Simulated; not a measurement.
# IYbBi2O4, PBE: a self-consistent calculation at fixed positions

Program: an electronic-structure code (development build), plane waves with its own PAW datasets. The cell matches entry 1526555 of the Crystallography Open Database, at 1.014 times its volume per atom.

## Input

Lengths are in Å, energies in eV and positions fractional. Keys for the starting density, mixing and convergence are left out.

```yaml
crystal:
  lattice:
    - [3.893582, 0.0, 0.0]
    - [0.0, 3.893582, 0.0]
    - [0.0, 0.0, 9.593786]
  atoms:
    - { symbol: I, position: [0.0, 0.0, 0.5] }
    - { symbol: Yb, position: [0.0, 0.0, 0.0] }
    - { symbol: Bi, position: [0.5, 0.5, 0.7429] }
    - { symbol: Bi, position: [0.5, 0.5, 0.2571] }
    - { symbol: O, position: [0.5, 0.0, 0.862] }
    - { symbol: O, position: [0.0, 0.5, 0.862] }
    - { symbol: O, position: [0.5, 0.0, 0.138] }
    - { symbol: O, position: [0.0, 0.5, 0.138] }
kpoints:
  mp_grid: { grid: [5, 5, 2], shift: [0.0, 0.0, 0.0] }
magnetization:
  spin_polarized: false
scf:
  occupations: { method: fermi_dirac }
  lower_state_search: "off"
hamiltonian:
  pseudopotentials: { kind: paw }
  xc: pbe
basis:
  ecutwfc: 420
```

## Result

- Free energy: -48374.4049 eV per cell, -6046.8006 eV per atom (its zero depends on the PAW datasets)
- Energy extrapolated to zero smearing: -48374.2735 eV per cell
- Valence electrons: 95
- k-points at the start of the run: 12
- Spin: not polarised

Electrons near each atom are the smooth valence density's integral over a sphere (radii in Å: I 1.40, Yb 1.40, Bi 1.40, O 0.95). The spheres may overlap, only waves up to 11 Å⁻¹ are summed, and the values aren't ionic charges.

| Atom | Electrons |
|---|---|
| I 1 | 15.13 |
| Yb 2 | 22.06 |
| Bi 3 | 12.71 |
| Bi 4 | 12.71 |
| O 5 | 5.67 |
| O 6 | 5.67 |
| O 7 | 5.67 |
| O 8 | 5.67 |

Long-wave Fourier components of the smooth valence density, as its integral over the cell times exp(-iG·r), in electrons:

| h k l | d, Å | Re | Im |
|---|---|---|---|
| 0 0 1 | 9.594 | 20.7 | 0.00 |
| 0 0 2 | 4.797 | 7.96 | 0.00 |
| 0 1 0 | 3.894 | 11.3 | 0.00 |
| 1 0 0 | 3.894 | 11.3 | 0.00 |
| 0 1 1 | 3.608 | 7.31 | 0.00 |
| 0 1 -1 | 3.608 | 7.31 | 0.00 |
| 1 0 1 | 3.608 | 7.31 | 0.00 |
| 1 0 -1 | 3.608 | 7.31 | 0.00 |
| 0 0 3 | 3.198 | -7.56 | 0.00 |
| 0 1 2 | 3.023 | 42.4 | 0.00 |
| 0 1 -2 | 3.023 | 42.4 | 0.00 |
| 1 0 2 | 3.023 | 42.4 | 0.00 |
| 1 0 -2 | 3.023 | 42.4 | 0.00 |
| 1 1 0 | 2.753 | 22.0 | 0.00 |

This state isn't known to be the ground state.
